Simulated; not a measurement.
# YSb, a composed functional: a self-consistent calculation at fixed positions

Program: an electronic-structure code (development build), plane waves with its own PAW datasets. The cell is a known structure type with other elements put in, then strained and with its atoms displaced. It was generated, and needn't be a real material.

## Input

Lengths are in Å, energies in eV and positions fractional. Keys for the starting density, mixing and convergence are left out.

```yaml
crystal:
  lattice:
    - [0.064592, 2.985558, 2.912261]
    - [3.119265, -0.028251, 3.005103]
    - [3.089191, 3.048327, 0.001823]
  atoms:
    - { symbol: "Y", position: [0.931735, 0.007195, 0.075127] }
    - { symbol: Sb, position: [0.56157, 0.414397, 0.501972] }
kpoints:
  mp_grid: { grid: [5, 5, 5], shift: [0.5, 0.5, 0.0] }
magnetization:
  spin_polarized: false
scf:
  occupations: { method: gaussian, width: 0.1794 }
  lower_state_search: "off"
hamiltonian:
  pseudopotentials: { kind: paw }
  xc: { exchange: { rpbe: 0.79, b88: 0.21 }, correlation: pbe }
basis:
  ecutwfc: 420
```

## Result

- Free energy: -10353.8908 eV per cell, -5176.9454 eV per atom (its zero depends on the PAW datasets)
- Energy extrapolated to zero smearing: -10353.8908 eV per cell
- Valence electrons: 26
- k-points at the start of the run: 63
- Spin: not polarised

Electrons near each atom are the smooth valence density's integral over a sphere (radii in Å: Y 1.40, Sb 1.40). The spheres may overlap, only waves up to 11 Å⁻¹ are summed, and the values aren't ionic charges.

| Atom | Electrons |
|---|---|
| Y 1 | 9.01 |
| Sb 2 | 13.47 |

Long-wave Fourier components of the smooth valence density, as its integral over the cell times exp(-iG·r), in electrons:

| h k l | d, Å | Re | Im |
|---|---|---|---|
| 0 1 0 | 3.545 | -2.52 | -5.52 |
| 1 1 1 | 3.499 | -3.86 | -1.94 |
| 0 0 1 | 3.498 | -4.61 | -2.68 |
| 1 0 0 | 3.401 | -3.70 | 6.26 |
| 0 1 1 | 3.071 | 12.5 | 1.95 |
| 1 0 1 | 3.030 | 13.6 | -3.74 |
| 1 1 0 | 2.956 | 13.5 | 3.24 |
| 1 1 2 | 2.170 | 9.12 | -0.94 |
| 1 2 1 | 2.164 | 8.20 | 3.55 |
| 0 1 -1 | 2.149 | 8.38 | 4.67 |
| 1 -1 0 | 2.144 | 6.70 | -3.56 |
| 1 0 -1 | 2.096 | 7.66 | 0.20 |
| 2 1 1 | 2.084 | 8.85 | -0.46 |
| 1 2 2 | 1.860 | -2.07 | -4.59 |

This state isn't known to be the ground state.
